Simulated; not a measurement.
# Li2Zn2P2, a composed functional: a self-consistent calculation at fixed positions

Program: an electronic-structure code (development build), plane waves with its own PAW datasets. The cell is a known structure type with other elements put in, at an estimated volume, with no exact symmetry. It was generated, and needn't be a real material.

## Input

Lengths are in Å, energies in eV and positions fractional. Keys for the starting density, mixing and convergence are left out.

```yaml
crystal:
  lattice:
    - [-2.78216378, 5.46842862, 2.81000508]
    - [2.81101946, 0.03176852, 2.77532474]
    - [2.88414498, 2.80588442, -0.04135801]
  atoms:
    - { symbol: Li, position: [0.389825, 0.131991, 0.710425] }
    - { symbol: Li, position: [0.884632, 0.631392, 0.760809] }
    - { symbol: Zn, position: [0.169612, 0.347787, 0.211973] }
    - { symbol: Zn, position: [0.616094, 0.851058, 0.23136] }
    - { symbol: P, position: [0.02188, 0.013187, 0.943528] }
    - { symbol: P, position: [0.512386, 0.525735, 0.020631] }
kpoints:
  mp_grid: { grid: [3, 5, 5], shift: [0.0, 0.5, 0.5] }
magnetization:
  spin_polarized: false
scf:
  occupations: { method: fermi_dirac }
  lower_state_search: "off"
hamiltonian:
  pseudopotentials: { kind: paw }
  xc: { exchange: rpw86, correlation: none }
basis:
  ecutwfc: 420
```

## Result

- Free energy: -8532.9404 eV per cell, -1422.1567 eV per atom (its zero depends on the PAW datasets)
- Energy extrapolated to zero smearing: -8532.9404 eV per cell
- Valence electrons: 40
- k-points at the start of the run: 38
- Spin: not polarised

Electrons near each atom are the smooth valence density's integral over a sphere (radii in Å: Li 1.40, Zn 1.40, P 1.39). The spheres may overlap, only waves up to 11 Å⁻¹ are summed, and the values aren't ionic charges.

| Atom | Electrons |
|---|---|
| Li 1 | 3.28 |
| Li 2 | 3.08 |
| Zn 3 | 11.56 |
| Zn 4 | 11.59 |
| P 5 | 4.75 |
| P 6 | 5.09 |

Long-wave Fourier components of the smooth valence density, as the integral over the cell of the density times exp(-iG·r), in electrons:

| h k l | d, Å | Re | Im |
|---|---|---|---|
| 1 0 0 | 6.427 | -2.86 | -2.47 |
| 0 1 1 | 3.419 | -1.02 | 0.67 |
| 1 0 1 | 3.385 | -1.04 | 2.70 |
| 0 1 0 | 3.360 | 0.15 | 0.05 |
| 0 0 1 | 3.300 | 7.21 | -13.0 |
| 1 1 1 | 3.237 | 0.25 | 12.6 |
| 2 0 0 | 3.214 | 1.16 | -13.2 |
| 1 -1 0 | 3.188 | 8.74 | 12.7 |
| 1 -1 -1 | 2.839 | -14.7 | 7.09 |
| 1 1 0 | 2.804 | -16.4 | -1.12 |
| 2 0 1 | 2.761 | -16.0 | 0.62 |
| 1 0 -1 | 2.628 | 2.03 | -3.50 |
| 2 1 1 | 2.550 | 2.86 | -2.20 |
| 2 -1 0 | 2.527 | 2.03 | -4.96 |

This state isn't known to be the ground state.
